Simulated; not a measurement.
# Sb2I6, PBE: a self-consistent calculation at fixed positions

Program: an electronic-structure code (development build), plane waves with its own PAW datasets. The cell is strained, with displaced atoms. It was generated, and needn't be a real material.

## Input

Lengths are in Å, energies in eV and positions fractional. Keys for the starting density, mixing and convergence are left out.

```yaml
crystal:
  lattice:
    - [3.731511, 6.453134, 0.003879]
    - [-3.723918, 6.44875, 0.004044]
    - [-0.002684, -4.296367, 6.950052]
  atoms:
    - { symbol: Sb, position: [0.208529, 0.173919, 0.604139] }
    - { symbol: Sb, position: [0.840891, 0.786441, 0.448337] }
    - { symbol: I, position: [0.440577, 0.076412, 0.226902] }
    - { symbol: I, position: [0.754167, 0.428212, 0.259483] }
    - { symbol: I, position: [0.054544, 0.689278, 0.200855] }
    - { symbol: I, position: [0.591019, 0.906632, 0.782305] }
    - { symbol: I, position: [0.262774, 0.559749, 0.751545] }
    - { symbol: I, position: [0.886586, 0.263689, 0.764593] }
kpoints:
  mp_grid: { grid: [3, 3, 3], shift: [0.0, 0.0, 0.5] }
magnetization:
  spin_polarized: false
scf:
  occupations: { method: fermi_dirac }
  lower_state_search: "off"
hamiltonian:
  pseudopotentials: { kind: paw }
  xc: pbe
basis:
  ecutwfc: 420
```

## Result

- Free energy: -58048.2073 eV per cell, -7256.0259 eV per atom (its zero depends on the PAW datasets)
- Energy extrapolated to zero smearing: -58048.2072 eV per cell
- Valence electrons: 132
- k-points at the start of the run: 14
- Spin: not polarised

Electrons near each atom are the smooth valence density's integral over a sphere (radii in Å: Sb 1.40, I 1.40). The spheres may overlap, only waves up to 11 Å⁻¹ are summed, and the values aren't ionic charges.

| Atom | Electrons |
|---|---|
| Sb 1 | 12.91 |
| Sb 2 | 12.94 |
| I 3 | 15.04 |
| I 4 | 15.12 |
| I 5 | 15.08 |
| I 6 | 15.07 |
| I 7 | 15.08 |
| I 8 | 15.04 |

Long-wave Fourier components of the smooth valence density, as its integral over the cell times exp(-iG·r), in electrons:

| h k l | d, Å | Re | Im |
|---|---|---|---|
| 0 0 1 | 6.953 | -12.4 | 4.13 |
| 1 0 0 | 6.170 | 8.26 | 5.77 |
| 0 1 0 | 6.165 | 0.41 | 0.37 |
| 1 1 -1 | 6.161 | 1.86 | -4.20 |
| 1 0 -1 | 5.489 | -20.3 | 1.12 |
| 1 1 0 | 5.489 | -26.1 | 4.29 |
| 0 1 -1 | 5.485 | -15.4 | -3.89 |
| 1 0 1 | 4.058 | 3.73 | -3.06 |
| 0 1 1 | 4.057 | 6.72 | 5.43 |
| 1 1 -2 | 4.053 | -1.00 | -1.16 |
| 1 -1 0 | 3.728 | -18.2 | -3.48 |
| 2 1 -1 | 3.727 | -7.75 | -4.41 |
| 1 2 -1 | 3.723 | -17.6 | 1.54 |
| 1 1 1 | 3.505 | 15.6 | 7.20 |

This state isn't known to be the ground state.
